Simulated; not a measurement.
# Cr4Si4O12, PBE +U: a self-consistent calculation at fixed positions

Program: an electronic-structure code (development build), plane waves with its own PAW datasets. The cell is a known structure type with other elements put in, at an estimated volume. It was generated, and needn't be a real material.

## Input

Lengths are in Å, energies in eV and positions fractional. Keys for the starting density, mixing and convergence are left out.

```yaml
crystal:
  lattice:
    - [2.35673106, 4.08198283, 0.0]
    - [-4.71346011, 5.44264344, 4.8379237]
    - [2.35673106, 1.36066061, 4.8379237]
  atoms:
    - { symbol: Cr, position: [0.0, 0.0, 0.0] }
    - { symbol: Cr, position: [0.5, 0.5, 0.5] }
    - { symbol: Cr, position: [0.25, 0.25, 0.25] }
    - { symbol: Cr, position: [0.75, 0.75, 0.75] }
    - { symbol: Si, position: [0.125, 0.625, 0.125] }
    - { symbol: Si, position: [0.625, 0.125, 0.625] }
    - { symbol: Si, position: [0.375, 0.875, 0.375] }
    - { symbol: Si, position: [0.875, 0.375, 0.875] }
    - { symbol: O, position: [0.47048, 0.27952, 0.47048] }
    - { symbol: O, position: [0.97048, 0.77952, 0.97048] }
    - { symbol: O, position: [0.47048, 0.97048, 0.77952] }
    - { symbol: O, position: [0.97048, 0.47048, 0.27952] }
    - { symbol: O, position: [0.43404, 0.625, 0.125] }
    - { symbol: O, position: [0.93404, 0.125, 0.625] }
    - { symbol: O, position: [0.02952, 0.22048, 0.02952] }
    - { symbol: O, position: [0.52952, 0.72048, 0.52952] }
    - { symbol: O, position: [0.02952, 0.52952, 0.72048] }
    - { symbol: O, position: [0.52952, 0.02952, 0.22048] }
    - { symbol: O, position: [0.06596, 0.875, 0.375] }
    - { symbol: O, position: [0.56596, 0.375, 0.875] }
kpoints:
  mp_grid: { grid: [4, 3, 4], shift: [0.0, 0.0, 0.0] }
magnetization:
  spin_polarized: true
scf:
  occupations: { method: fermi_dirac, width: 0.1217 }
hamiltonian:
  pseudopotentials: { kind: paw }
  xc: pbe
  hubbard:
    projectors: all-electron-ortho-atomic
    sites: [{ species: Cr, l: d, u_eff: 2.1 }]
basis:
  ecutwfc: 420
```

## Result

- Free energy: -22857.4646 eV per cell, -1142.8732 eV per atom (its zero depends on the PAW datasets)
- Energy extrapolated to zero smearing: -22857.4124 eV per cell
- Valence electrons: 144
- k-points at the start of the run: 26
- Spin: collinear
- Total spin moment of the cell: about 0.0 μB

Electrons near each atom are the smooth valence density's integral over a sphere (radii in Å: Cr 1.40, Si 1.40, O 0.95). The spheres may overlap, only waves up to 11 Å⁻¹ are summed, and the values aren't ionic charges. The spin moments are the program's own, from other spheres that don't overlap.

| Atom | Electrons | Spin moment, μB |
|---|---|---|
| Cr 1 | 13.89 | -3.01 |
| Cr 2 | 13.89 | -3.01 |
| Cr 3 | 13.89 | 3.01 |
| Cr 4 | 13.89 | 3.01 |
| Si 5 | 8.88 | 0.00 |
| Si 6 | 8.88 | 0.00 |
| Si 7 | 8.88 | 0.00 |
| Si 8 | 8.88 | 0.00 |
| O 9 | 6.03 | 0.01 |
| O 10 | 6.03 | 0.01 |
| O 11 | 6.04 | 0.00 |
| O 12 | 6.04 | 0.00 |
| O 13 | 6.03 | -0.01 |
| O 14 | 6.03 | -0.01 |
| O 15 | 6.03 | 0.01 |
| O 16 | 6.03 | 0.01 |
| O 17 | 6.04 | 0.00 |
| O 18 | 6.04 | 0.00 |
| O 19 | 6.03 | -0.01 |
| O 20 | 6.03 | -0.01 |

Long-wave Fourier components of the smooth valence density, as its integral over the cell times exp(-iG·r), in electrons:

| h k l | d, Å | Re | Im |
|---|---|---|---|
| 1 1 0 | 3.929 | -0.04 | 0.00 |
| 0 2 0 | 3.929 | 0.04 | 0.00 |
| 1 2 1 | 3.558 | 30.2 | 0.00 |
| 1 -1 0 | 3.558 | 30.1 | 0.00 |
| 0 1 -1 | 3.558 | 30.2 | 0.00 |
| 1 0 -1 | 2.712 | 43.0 | 0.00 |
| 1 1 2 | 2.712 | 43.0 | 0.00 |
| 0 3 1 | 2.712 | 43.0 | 0.00 |
| 0 2 2 | 2.419 | -16.4 | 0.00 |
| 1 3 2 | 2.366 | 0.20 | 0.00 |
| 0 0 2 | 2.366 | -0.20 | 0.00 |
| 2 1 1 | 2.357 | 10.7 | 0.00 |
| 1 -2 1 | 2.357 | 10.7 | 0.00 |
| 1 3 0 | 2.357 | 10.9 | 0.00 |

This state isn't known to be the ground state.
